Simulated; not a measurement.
# I3CsGe, PBEsol: a self-consistent calculation at fixed positions

Program: an electronic-structure code (development build), plane waves with its own PAW datasets. The cell is a slab in vacuum. It was generated, and needn't be a real material.

## Input

Lengths are in Å, energies in eV and positions fractional. Keys for the starting density, mixing and convergence are left out.

```yaml
crystal:
  lattice:
    - [5.993404, 0.0, 0.0]
    - [0.042008, -6.020169, 0.0]
    - [0.0, 0.0, 16.881502]
  atoms:
    - { symbol: I, position: [0.006487, 0.514745, 0.256135] }
    - { symbol: I, position: [0.507851, 0.52054, 0.082311] }
    - { symbol: I, position: [0.518023, 0.033347, 0.269841] }
    - { symbol: Cs, position: [0.035251, 0.017267, 0.081716] }
    - { symbol: Ge, position: [0.533021, 0.532911, 0.276101] }
kpoints:
  mp_grid: { grid: [3, 3, 1], shift: [0.5, 0.0, 0.0] }
magnetization:
  spin_polarized: false
scf:
  occupations: { method: fermi_dirac }
  lower_state_search: "off"
hamiltonian:
  pseudopotentials: { kind: paw }
  xc: pbesol
basis:
  ecutwfc: 420
```

## Result

- Free energy: -32139.2731 eV per cell, -6427.8546 eV per atom (its zero depends on the PAW datasets)
- Energy extrapolated to zero smearing: -32139.2730 eV per cell
- Valence electrons: 74
- k-points at the start of the run: 5
- Spin: not polarised

Electrons near each atom are the smooth valence density's integral over a sphere (radii in Å: I 1.40, Cs 1.40, Ge 1.40). The spheres may overlap, only waves up to 11 Å⁻¹ are summed, and the values aren't ionic charges.

| Atom | Electrons |
|---|---|
| I 1 | 15.07 |
| I 2 | 15.05 |
| I 3 | 15.05 |
| Cs 4 | 6.67 |
| Ge 5 | 12.34 |

Long-wave Fourier components of the smooth valence density, as its integral over the cell times exp(-iG·r), in electrons:

| h k l | d, Å | Re | Im |
|---|---|---|---|
| 0 0 1 | 16.881 | 17.0 | -59.4 |
| 0 0 2 | 8.441 | -31.5 | -10.8 |
| 0 1 0 | 6.020 | -20.5 | 2.02 |
| 1 0 0 | 5.993 | -20.4 | 2.89 |
| 0 1 1 | 5.670 | -5.12 | 17.0 |
| 0 1 -1 | 5.670 | -7.89 | -15.1 |
| 1 0 1 | 5.648 | -1.08 | 14.4 |
| 1 0 -1 | 5.648 | -7.41 | -16.7 |
| 0 0 3 | 5.627 | 13.1 | 17.7 |
| 0 1 2 | 4.901 | 8.10 | 5.42 |
| 0 1 -2 | 4.901 | 6.41 | -5.75 |
| 1 0 2 | 4.887 | 4.48 | -2.34 |
| 1 0 -2 | 4.887 | 7.63 | -4.69 |
| 1 1 0 | 4.262 | 2.58 | -2.58 |

This state isn't known to be the ground state.
